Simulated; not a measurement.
# Ba2Co2S4, r2SCAN: a self-consistent calculation at fixed positions

Program: an electronic-structure code (development build), plane waves with its own PAW datasets. The cell matches entry 2020225 of the Crystallography Open Database, at 0.976 times its volume per atom.

## Input

Lengths are in Å, energies in eV and positions fractional. Keys for the starting density, mixing and convergence are left out.

```yaml
crystal:
  lattice:
    - [4.53231604, 0.0, 0.0]
    - [0.0, 8.863306, 0.0]
    - [-4.49796168, 0.0, 4.5357971]
  atoms:
    - { symbol: Ba, position: [0.0, 0.1976, 0.25] }
    - { symbol: Ba, position: [0.0, 0.8024, 0.75] }
    - { symbol: Co, position: [0.0, 0.5938, 0.25], spin: 3.0 }
    - { symbol: Co, position: [0.0, 0.4062, 0.75], spin: -3.0 }
    - { symbol: S, position: [0.0, 0.849, 0.25] }
    - { symbol: S, position: [0.0, 0.151, 0.75] }
    - { symbol: S, position: [0.5, 0.5, 0.25] }
    - { symbol: S, position: [0.5, 0.5, 0.75] }
kpoints:
  mp_grid: { grid: [6, 2, 4], shift: [0.5, 0.0, 0.0] }
magnetization:
  spin_polarized: true
scf:
  occupations: { method: gaussian, width: 0.1394 }
hamiltonian:
  pseudopotentials: { kind: paw }
  xc: r2scan
basis:
  ecutwfc: 500
```

## Result

- Free energy: -25826.3822 eV per cell, -3228.2978 eV per atom (its zero depends on the PAW datasets)
- Energy extrapolated to zero smearing: -25826.3687 eV per cell
- Valence electrons: 78
- k-points at the start of the run: 24
- Spin: collinear
- Total spin moment of the cell: about 0.0 μB

Electrons near each atom are the smooth valence density's integral over a sphere (radii in Å: Ba 1.40, Co 1.39, S 1.32). The spheres may overlap, only waves up to 11 Å⁻¹ are summed, and the values aren't ionic charges. The spin moments are the program's own, from other spheres that don't overlap.

| Atom | Electrons | Spin moment, μB |
|---|---|---|
| Ba 1 | 7.36 | 0.01 |
| Ba 2 | 7.36 | -0.01 |
| Co 3 | 16.54 | 2.15 |
| Co 4 | 16.54 | -2.16 |
| S 5 | 5.41 | 0.06 |
| S 6 | 5.41 | -0.07 |
| S 7 | 5.48 | 0.00 |
| S 8 | 5.48 | -0.01 |

Long-wave Fourier components of the smooth valence density, as the integral over the cell of the density times exp(-iG·r), in electrons:

| h k l | d, Å | Re | Im |
|---|---|---|---|
| 0 1 0 | 8.863 | -26.0 | 0.00 |
| 0 2 0 | 4.432 | 7.57 | 0.00 |
| 0 1 1 | 4.038 | 12.3 | 0.00 |
| 0 1 -1 | 4.038 | -12.3 | 0.00 |
| 1 1 -1 | 4.035 | -12.3 | 0.00 |
| 1 -1 -1 | 4.035 | 12.3 | 0.00 |
| 1 0 0 | 3.218 | 33.6 | 0.00 |
| 1 0 -2 | 3.194 | -33.4 | 0.00 |
| 0 2 1 | 3.170 | -22.8 | 0.00 |
| 0 2 -1 | 3.170 | 22.8 | 0.00 |
| 1 2 -1 | 3.169 | 22.8 | 0.00 |
| 1 -2 -1 | 3.169 | -22.8 | 0.00 |
| 1 1 0 | 3.025 | -10.0 | 0.03 |
| 1 -1 0 | 3.025 | -10.0 | -0.03 |

This state isn't known to be the ground state.
